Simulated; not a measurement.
# S6P2Tl2, PBE: a self-consistent calculation at fixed positions

Program: an electronic-structure code (development build), plane waves with its own PAW datasets. The cell matches entry 7222697 of the Crystallography Open Database, at 1.044 times its volume per atom.

## Input

Lengths are in Å, energies in eV and positions fractional. Keys for the starting density, mixing and convergence are left out.

```yaml
crystal:
  lattice:
    - [0.0, 6.991589, 0.0]
    - [4.023308, -3.495795, 4.574662]
    - [4.023308, 3.495795, -4.574662]
  atoms:
    - { symbol: S, position: [0.5, 0.3051, 0.3051] }
    - { symbol: S, position: [0.5, 0.6949, 0.6949] }
    - { symbol: P, position: [0.3372, 0.3372, 0.6628] }
    - { symbol: P, position: [0.6628, 0.6628, 0.3372] }
    - { symbol: Tl, position: [0.0, 0.7351, 0.7351] }
    - { symbol: Tl, position: [0.0, 0.2649, 0.2649] }
    - { symbol: S, position: [0.4647, 0.222, 0.778] }
    - { symbol: S, position: [0.9793, 0.222, 0.778] }
    - { symbol: S, position: [0.5353, 0.778, 0.222] }
    - { symbol: S, position: [0.0207, 0.778, 0.222] }
kpoints:
  mp_grid: { grid: [3, 3, 3], shift: [0.0, 0.5, 0.5] }
magnetization:
  spin_polarized: false
scf:
  occupations: { method: methfessel_paxton, width: 0.2416 }
  lower_state_search: "off"
hamiltonian:
  pseudopotentials: { kind: paw }
  xc: pbe
basis:
  ecutwfc: 420
```

## Result

- Free energy: -29815.3253 eV per cell, -2981.5325 eV per atom (its zero depends on the PAW datasets)
- Energy extrapolated to zero smearing: -29815.3253 eV per cell
- Valence electrons: 72
- k-points at the start of the run: 8
- Spin: not polarised

Electrons near each atom are the smooth valence density's integral over a sphere (radii in Å: S 1.32, P 1.39, Tl 1.40). The spheres may overlap, only waves up to 11 Å⁻¹ are summed, and the values aren't ionic charges.

| Atom | Electrons |
|---|---|
| S 1 | 5.43 |
| S 2 | 5.43 |
| P 3 | 5.47 |
| P 4 | 5.47 |
| Tl 5 | 11.11 |
| Tl 6 | 11.11 |
| S 7 | 5.41 |
| S 8 | 5.41 |
| S 9 | 5.41 |
| S 10 | 5.41 |

Long-wave Fourier components of the smooth valence density, as its integral over the cell times exp(-iG·r), in electrons:

| h k l | d, Å | Re | Im |
|---|---|---|---|
| 0 0 1 | 6.042 | -5.80 | 0.00 |
| 0 1 0 | 6.042 | -5.80 | 0.00 |
| 1 0 0 | 5.555 | 8.12 | 0.00 |
| 1 -1 1 | 5.555 | 8.12 | 0.00 |
| 1 -1 0 | 5.278 | 8.97 | 0.00 |
| 1 0 1 | 5.278 | 8.97 | 0.00 |
| 0 1 -1 | 4.575 | 8.68 | 0.00 |
| 0 1 1 | 4.023 | -2.60 | 0.00 |
| 2 -1 1 | 3.496 | 13.1 | 0.00 |
| 1 0 -1 | 3.457 | -1.86 | 0.00 |
| 1 1 0 | 3.457 | -1.86 | 0.00 |
| 1 -2 1 | 3.457 | -1.86 | 0.00 |
| 1 -1 2 | 3.457 | -1.86 | 0.00 |
| 1 0 2 | 3.259 | -12.1 | 0.00 |

This state isn't known to be the ground state.
